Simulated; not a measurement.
# FeBr, revPBE0: a self-consistent calculation at fixed positions

Program: an electronic-structure code (development build), plane waves with its own PAW datasets. The cell is a known structure type with other elements put in, at an estimated volume. It was generated, and needn't be a real material.

## Input

Lengths are in Å, energies in eV and positions fractional. Keys for the starting density, mixing and convergence are left out.

```yaml
crystal:
  lattice:
    - [0.0, 2.88965418, 2.88965418]
    - [2.88965418, 0.0, 2.88965418]
    - [2.88965418, 2.88965418, 0.0]
  atoms:
    - { symbol: Fe, position: [0.0, 0.0, 0.0], spin: 4.0 }
    - { symbol: Br, position: [0.5, 0.5, 0.5] }
kpoints:
  mp_grid: { grid: [3, 3, 3], shift: [0, 0, 0] }
magnetization:
  spin_polarized: true
scf:
  occupations: { method: fermi_dirac, width: 0.1172 }
hamiltonian:
  pseudopotentials: { kind: paw }
  xc: revpbe0
basis:
  ecutwfc: 420
```

## Result

The hybrid ran on the mesh above. Its free energy and density were then corrected to a 5×5×5 mesh, by adding the change that a revPBE run showed between the two meshes.

- Free energy: -7270.2242 eV per cell, -3635.1121 eV per atom (its zero depends on the PAW datasets)
- Valence electrons: 23
- Spin: collinear
- Total spin moment of the cell: about 3.2 μB

Electrons near each atom are the smooth valence density's integral over a sphere (radii in Å: Fe 1.40, Br 1.40). The spheres may overlap, only waves up to 11 Å⁻¹ are summed, and the values aren't ionic charges. The spin moments are the program's own, from other spheres that don't overlap.

| Atom | Electrons | Spin moment, μB |
|---|---|---|
| Fe 1 | 14.91 | 2.95 |
| Br 2 | 6.08 | 0.03 |

Long-wave Fourier components of the smooth valence density, as its integral over the cell times exp(-iG·r), in electrons:

| h k l | d, Å | Re | Im |
|---|---|---|---|
| 0 0 1 | 3.337 | 8.69 | 0.00 |
| 0 1 0 | 3.337 | 8.69 | 0.00 |
| 1 0 0 | 3.337 | 8.69 | 0.00 |
| 1 1 1 | 3.337 | 8.69 | 0.00 |
| 0 1 1 | 2.890 | 13.9 | 0.00 |
| 1 0 1 | 2.890 | 13.9 | 0.00 |
| 1 1 0 | 2.890 | 13.9 | 0.00 |
| 0 1 -1 | 2.043 | 9.59 | 0.00 |
| 1 0 -1 | 2.043 | 9.59 | 0.00 |
| 1 1 2 | 2.043 | 9.69 | 0.00 |
| 1 2 1 | 2.043 | 9.69 | 0.00 |
| 1 -1 0 | 2.043 | 9.59 | 0.00 |
| 2 1 1 | 2.043 | 9.69 | 0.00 |
| 0 1 2 | 1.742 | 7.29 | 0.00 |

This state isn't known to be the ground state.
